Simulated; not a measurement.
# K2MgF5, PBE: a self-consistent calculation at fixed positions

Program: an electronic-structure code (development build), plane waves with its own PAW datasets. The cell is a known structure type with other elements put in, then strained and with its atoms displaced. It was generated, and needn't be a real material.

## Input

Lengths are in Å, energies in eV and positions fractional. Keys for the starting density, mixing and convergence are left out.

```yaml
crystal:
  lattice:
    - [5.967717, -0.010643, 0.003084]
    - [-0.010643, 5.968694, -0.024591]
    - [0.001913, -0.015249, 3.687518]
  atoms:
    - { symbol: K, position: [0.010522, 0.502067, 0.477141] }
    - { symbol: K, position: [0.502487, 0.995364, 0.495358] }
    - { symbol: Mg, position: [0.002514, 0.994547, 0.981885] }
    - { symbol: F, position: [0.021875, 0.99375, 0.503587] }
    - { symbol: F, position: [0.227711, 0.220408, 0.990989] }
    - { symbol: F, position: [0.778465, 0.209488, 0.016985] }
    - { symbol: F, position: [0.795602, 0.783935, 0.022285] }
    - { symbol: F, position: [0.232076, 0.787805, 0.014926] }
kpoints:
  mp_grid: { grid: [3, 3, 5], shift: [0.0, 0.0, 0.5] }
magnetization:
  spin_polarized: false
scf:
  occupations: { method: fermi_dirac }
  lower_state_search: "off"
hamiltonian:
  pseudopotentials: { kind: paw }
  xc: pbe
basis:
  ecutwfc: 420
```

## Result

- Free energy: -9047.8944 eV per cell, -1130.9868 eV per atom (its zero depends on the PAW datasets)
- Energy extrapolated to zero smearing: -9047.7586 eV per cell
- Valence electrons: 63
- k-points at the start of the run: 23
- Spin: not polarised

Electrons near each atom are the smooth valence density's integral over a sphere (radii in Å: K 1.40, Mg 1.40, F 0.96). The spheres may overlap, only waves up to 11 Å⁻¹ are summed, and the values aren't ionic charges.

| Atom | Electrons |
|---|---|
| K 1 | 7.82 |
| K 2 | 7.83 |
| Mg 3 | 11.60 |
| F 4 | 6.75 |
| F 5 | 6.65 |
| F 6 | 6.66 |
| F 7 | 6.70 |
| F 8 | 6.67 |

Long-wave Fourier components of the smooth valence density, as its integral over the cell times exp(-iG·r), in electrons:

| h k l | d, Å | Re | Im |
|---|---|---|---|
| 0 1 0 | 5.968 | 21.4 | 0.87 |
| 1 0 0 | 5.968 | 20.1 | -1.69 |
| 1 -1 0 | 4.228 | 2.32 | -1.15 |
| 1 1 0 | 4.213 | 2.50 | 0.66 |
| 0 0 1 | 3.687 | 13.9 | -1.73 |
| 0 1 -1 | 3.149 | 5.41 | -1.40 |
| 1 0 1 | 3.138 | 6.75 | 0.67 |
| 1 0 -1 | 3.135 | 4.49 | 0.65 |
| 0 1 1 | 3.126 | 7.40 | 0.95 |
| 0 2 0 | 2.984 | 2.81 | 1.21 |
| 2 0 0 | 2.984 | 2.02 | -0.37 |
| 1 -1 1 | 2.788 | 12.0 | 2.16 |
| 1 1 -1 | 2.782 | 11.4 | -0.12 |
| 1 -1 -1 | 2.770 | 11.7 | -2.34 |

This state isn't known to be the ground state.
